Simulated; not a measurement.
# La6I6Ru2, a composed functional: a self-consistent calculation at fixed positions

Program: an electronic-structure code (development build), plane waves with its own PAW datasets. The cell is strained, with displaced atoms. It was generated, and needn't be a real material.

## Input

Lengths are in Å, energies in eV and positions fractional. Keys for the starting density, mixing and convergence are left out.

```yaml
crystal:
  lattice:
    - [9.47052969, -0.09049853, 0.13491339]
    - [-0.04210511, 4.4682429, -0.01359026]
    - [-0.57550363, -0.03177766, 12.91275331]
  atoms:
    - { symbol: La, position: [0.105027, 0.24953437, 0.89105998] }
    - { symbol: La, position: [0.90230127, 0.75845617, 0.10634631] }
    - { symbol: La, position: [0.12856291, 0.23124037, 0.33531052] }
    - { symbol: La, position: [0.8820187, 0.74966065, 0.66025636] }
    - { symbol: La, position: [0.3211133, 0.7486559, 0.1254521] }
    - { symbol: La, position: [0.68016101, 0.24143762, 0.87623337] }
    - { symbol: I, position: [0.3892644, 0.75239301, 0.86593035] }
    - { symbol: I, position: [0.60595826, 0.25184803, 0.13052857] }
    - { symbol: I, position: [0.37636586, 0.77397639, 0.37762608] }
    - { symbol: I, position: [0.62320697, 0.25014974, 0.61327294] }
    - { symbol: I, position: [0.14376164, 0.22347743, 0.61625737] }
    - { symbol: I, position: [0.86230186, 0.75170195, 0.37902832] }
    - { symbol: Ru, position: [0.11632619, 0.25272606, 0.12430231] }
    - { symbol: Ru, position: [0.88503093, 0.74504443, 0.87641317] }
kpoints:
  mp_grid: { grid: [2, 4, 2], shift: [0.0, 0.0, 0.0] }
magnetization:
  spin_polarized: false
scf:
  occupations: { method: gaussian, width: 0.0543 }
  lower_state_search: "off"
hamiltonian:
  pseudopotentials: { kind: paw }
  xc: { exchange: r2scan, correlation: pbesol }
basis:
  ecutwfc: 500
```

## Result

- Free energy: -94690.3630 eV per cell, -6763.5974 eV per atom (its zero depends on the PAW datasets)
- Energy extrapolated to zero smearing: -94690.3608 eV per cell
- Valence electrons: 200
- k-points at the start of the run: 12
- Spin: not polarised

Electrons near each atom are the smooth valence density's integral over a sphere (radii in Å: La 1.40, I 1.40, Ru 1.40). The spheres may overlap, only waves up to 11 Å⁻¹ are summed, and the values aren't ionic charges.

| Atom | Electrons |
|---|---|
| La 1 | 8.18 |
| La 2 | 8.19 |
| La 3 | 8.22 |
| La 4 | 8.18 |
| La 5 | 8.20 |
| La 6 | 8.19 |
| I 7 | 15.15 |
| I 8 | 15.15 |
| I 9 | 15.15 |
| I 10 | 15.13 |
| I 11 | 15.13 |
| I 12 | 15.13 |
| Ru 13 | 15.25 |
| Ru 14 | 15.21 |

Long-wave Fourier components of the smooth valence density, as its integral over the cell times exp(-iG·r), in electrons:

| h k l | d, Å | Re | Im |
|---|---|---|---|
| 0 0 1 | 12.919 | 15.8 | -0.95 |
| 1 0 0 | 9.466 | 16.6 | -1.66 |
| 1 0 -1 | 7.749 | 14.4 | -0.32 |
| 1 0 1 | 7.527 | -12.6 | 0.18 |
| 0 0 2 | 6.460 | -1.22 | 0.00 |
| 1 0 -2 | 5.413 | -2.04 | 1.37 |
| 1 0 2 | 5.262 | 1.12 | 1.87 |
| 2 0 0 | 4.733 | -0.54 | 0.18 |
| 2 0 -1 | 4.488 | 4.05 | 0.91 |
| 0 1 0 | 4.468 | 5.18 | 0.07 |
| 2 0 1 | 4.401 | 8.24 | -0.22 |
| 0 0 3 | 4.306 | -8.51 | 2.02 |
| 0 1 -1 | 4.230 | -7.20 | 0.88 |
| 0 1 1 | 4.215 | 0.47 | -0.05 |

This state isn't known to be the ground state.
